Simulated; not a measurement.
# Ni4ZrBi, a composed functional: a self-consistent calculation at fixed positions

Program: an electronic-structure code (development build), plane waves with its own PAW datasets. The cell is a known structure type with other elements put in, then strained and with its atoms displaced. It was generated, and needn't be a real material.

## Input

Lengths are in Å, energies in eV and positions fractional. Keys for the starting density, mixing and convergence are left out.

```yaml
crystal:
  lattice:
    - [0.002206, 3.766723, 3.743763]
    - [3.770994, -0.012762, 3.758731]
    - [3.760208, 3.770905, -0.001976]
  atoms:
    - { symbol: Ni, position: [0.591453, 0.665721, 0.60806] }
    - { symbol: Ni, position: [0.170285, 0.585024, 0.593111] }
    - { symbol: Ni, position: [0.629393, 0.644498, 0.109154] }
    - { symbol: Ni, position: [0.655141, 0.09775, 0.623769] }
    - { symbol: Zr, position: [0.04613, 0.974288, 0.004469] }
    - { symbol: Bi, position: [0.205935, 0.244061, 0.270882] }
kpoints:
  mp_grid: { grid: [3, 3, 3], shift: [0, 0, 0] }
magnetization:
  spin_polarized: false
scf:
  occupations: { method: fermi_dirac }
hamiltonian:
  pseudopotentials: { kind: paw }
  xc:
    exchange: pbe
    correlation: pbe
    exx: { coeff: 0.144, omega: 0.319 }
basis:
  ecutwfc: 420
```

## Result

The hybrid ran on the mesh above. Its free energy and density were then corrected to a 4×4×4 mesh, by adding the change that a PBE run showed between the two meshes.

- Free energy: -39937.2423 eV per cell, -6656.2071 eV per atom (its zero depends on the PAW datasets)
- Valence electrons: 99
- k-points at the start of the run: 14
- Spin: not polarised

Electrons near each atom are the smooth valence density's integral over a sphere (radii in Å: Ni 1.38, Zr 1.40, Bi 1.40). The spheres may overlap, only waves up to 11 Å⁻¹ are summed, and the values aren't ionic charges.

| Atom | Electrons |
|---|---|
| Ni 1 | 17.47 |
| Ni 2 | 17.47 |
| Ni 3 | 17.47 |
| Ni 4 | 17.48 |
| Zr 5 | 9.76 |
| Bi 6 | 12.80 |

Long-wave Fourier components of the smooth valence density, as its integral over the cell times exp(-iG·r), in electrons:

| h k l | d, Å | Re | Im |
|---|---|---|---|
| 0 1 0 | 4.361 | -9.74 | 15.4 |
| 0 0 1 | 4.344 | -17.5 | 8.70 |
| 1 1 1 | 4.341 | -15.4 | -13.3 |
| 1 0 0 | 4.338 | -14.4 | 6.42 |
| 1 0 1 | 3.775 | -0.56 | -2.85 |
| 0 1 1 | 3.764 | -0.48 | 3.33 |
| 1 1 0 | 3.752 | -4.16 | -3.77 |
| 1 -1 0 | 2.669 | 12.4 | 17.5 |
| 0 1 -1 | 2.667 | 11.3 | -1.07 |
| 1 1 2 | 2.663 | 11.0 | 1.25 |
| 1 2 1 | 2.662 | 10.7 | 4.94 |
| 2 1 1 | 2.655 | 10.8 | -4.65 |
| 1 0 -1 | 2.653 | 12.3 | 7.80 |
| 1 -1 1 | 2.280 | 12.3 | -32.3 |

This state isn't known to be the ground state.
